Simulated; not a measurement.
# Tm2Tl2, PBE: a self-consistent calculation at fixed positions

Program: an electronic-structure code (development build), plane waves with its own PAW datasets. The cell matches entry 1527556 of the Crystallography Open Database, at 1.020 times its volume per atom.

## Input

Lengths are in Å, energies in eV and positions fractional. Keys for the starting density, mixing and convergence are left out.

```yaml
crystal:
  lattice:
    - [3.73500458, 3.73500458, 0.0]
    - [0.0, 3.73500458, 3.73500458]
    - [3.73500458, 0.0, 3.73500458]
  atoms:
    - { symbol: Tm, position: [0.25, 0.25, 0.25] }
    - { symbol: Tm, position: [0.75, 0.75, 0.75] }
    - { symbol: Tl, position: [0.0, 0.0, 0.0] }
    - { symbol: Tl, position: [0.5, 0.5, 0.5] }
kpoints:
  mp_grid: { grid: [4, 4, 4], shift: [0.0, 0.0, 0.0] }
magnetization:
  spin_polarized: true
scf:
  occupations: { method: fermi_dirac }
hamiltonian:
  pseudopotentials: { kind: paw }
  xc: pbe
basis:
  ecutwfc: 420
```

## Result

- Free energy: -48713.1881 eV per cell, -12178.2970 eV per atom (its zero depends on the PAW datasets)
- Energy extrapolated to zero smearing: -48712.9471 eV per cell
- Valence electrons: 72
- k-points at the start of the run: 8
- Spin: collinear
- Total spin moment of the cell: about 2.6 μB

Electrons near each atom are the smooth valence density's integral over a sphere (radii in Å: Tm 1.40, Tl 1.40). The spheres may overlap, only waves up to 11 Å⁻¹ are summed, and the values aren't ionic charges. The spin moments are the program's own, from other spheres that don't overlap.

| Atom | Electrons | Spin moment, μB |
|---|---|---|
| Tm 1 | 20.88 | 1.26 |
| Tm 2 | 20.88 | 1.26 |
| Tl 3 | 11.47 | 0.01 |
| Tl 4 | 11.47 | 0.01 |

Long-wave Fourier components of the smooth valence density, as its integral over the cell times exp(-iG·r), in electrons:

| h k l | d, Å | Re | Im |
|---|---|---|---|
| 1 0 1 | 3.735 | -18.1 | 0.00 |
| 0 1 1 | 3.735 | -18.1 | 0.00 |
| 1 1 0 | 3.735 | -18.1 | 0.00 |
| 0 1 -1 | 2.641 | 40.9 | 0.00 |
| 1 0 -1 | 2.641 | 40.9 | 0.00 |
| 1 1 2 | 2.641 | 40.9 | 0.00 |
| 1 2 1 | 2.641 | 40.9 | 0.00 |
| 1 -1 0 | 2.641 | 40.9 | 0.00 |
| 2 1 1 | 2.641 | 40.9 | 0.00 |
| 0 0 2 | 2.156 | -16.6 | 0.00 |
| 0 2 0 | 2.156 | -16.6 | 0.00 |
| 2 0 0 | 2.156 | -16.6 | 0.00 |
| 2 2 2 | 2.156 | -16.6 | 0.00 |
| 2 0 2 | 1.867 | 28.3 | 0.00 |

A later search on this cell and these settings reached a state 2.9 meV per atom lower, so the state above isn't the ground state. An open f shell has many self-consistent states, and a run often ends in a higher one.
